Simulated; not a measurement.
# Tb4Tl2Sb4, PBE: a self-consistent calculation at fixed positions

Program: an electronic-structure code (development build), plane waves with its own PAW datasets. The cell is a known structure type with other elements put in, then strained and with its atoms displaced. It was generated, and needn't be a real material.

## Input

Lengths are in Å, energies in eV and positions fractional. Keys for the starting density, mixing and convergence are left out.

```yaml
crystal:
  lattice:
    - [4.741007, 0.044595, -0.067123]
    - [2.286411, -9.105892, -0.104731]
    - [0.104324, -0.058659, -7.149691]
  atoms:
    - { symbol: Tb, position: [0.302655, 0.391057, 0.468044] }
    - { symbol: Tb, position: [0.668401, 0.608978, 0.961907] }
    - { symbol: Tb, position: [0.482645, 0.04517, 0.765077] }
    - { symbol: Tb, position: [0.526937, 0.969723, 0.29624] }
    - { symbol: Tl, position: [0.079195, 0.817184, 0.594219] }
    - { symbol: Tl, position: [0.9027, 0.186629, 0.0765] }
    - { symbol: Sb, position: [0.078968, 0.860278, 0.988798] }
    - { symbol: Sb, position: [0.926445, 0.129688, 0.517284] }
    - { symbol: Sb, position: [0.305114, 0.366332, 0.997595] }
    - { symbol: Sb, position: [0.6768, 0.637805, 0.485158] }
kpoints:
  mp_grid: { grid: [4, 2, 3], shift: [0.0, 0.0, 0.0] }
magnetization:
  spin_polarized: false
scf:
  occupations: { method: fermi_dirac }
  lower_state_search: "off"
hamiltonian:
  pseudopotentials: { kind: paw }
  xc: pbe
basis:
  ecutwfc: 420
```

## Result

- Free energy: -88587.0077 eV per cell, -8858.7008 eV per atom (its zero depends on the PAW datasets)
- Energy extrapolated to zero smearing: -88585.2835 eV per cell
- Valence electrons: 162
- k-points at the start of the run: 14
- Spin: not polarised

Electrons near each atom are the smooth valence density's integral over a sphere (radii in Å: Tb 1.40, Tl 1.40, Sb 1.40). The spheres may overlap, only waves up to 11 Å⁻¹ are summed, and the values aren't ionic charges.

| Atom | Electrons |
|---|---|
| Tb 1 | 16.78 |
| Tb 2 | 16.78 |
| Tb 3 | 16.92 |
| Tb 4 | 16.86 |
| Tl 5 | 11.41 |
| Tl 6 | 11.37 |
| Sb 7 | 13.20 |
| Sb 8 | 13.26 |
| Sb 9 | 13.16 |
| Sb 10 | 13.14 |

Long-wave Fourier components of the smooth valence density, as its integral over the cell times exp(-iG·r), in electrons:

| h k l | d, Å | Re | Im |
|---|---|---|---|
| 0 1 0 | 9.126 | 16.7 | -0.89 |
| 0 0 1 | 7.147 | -2.65 | 3.74 |
| 0 1 1 | 5.672 | -9.38 | 4.09 |
| 0 1 -1 | 5.582 | 1.77 | -0.82 |
| 1 0 0 | 4.608 | -13.6 | -0.14 |
| 1 1 0 | 4.566 | -9.60 | 2.19 |
| 0 2 0 | 4.563 | 13.1 | -2.31 |
| 1 0 1 | 3.916 | 5.21 | 3.56 |
| 1 1 1 | 3.905 | 2.07 | -4.31 |
| 0 2 1 | 3.875 | 6.92 | 2.09 |
| 1 0 -1 | 3.831 | -2.35 | 0.15 |
| 0 2 -1 | 3.818 | -14.8 | 4.07 |
| 1 1 -1 | 3.793 | 7.66 | -9.49 |
| 1 -1 0 | 3.773 | 21.4 | 2.79 |

This state isn't known to be the ground state.
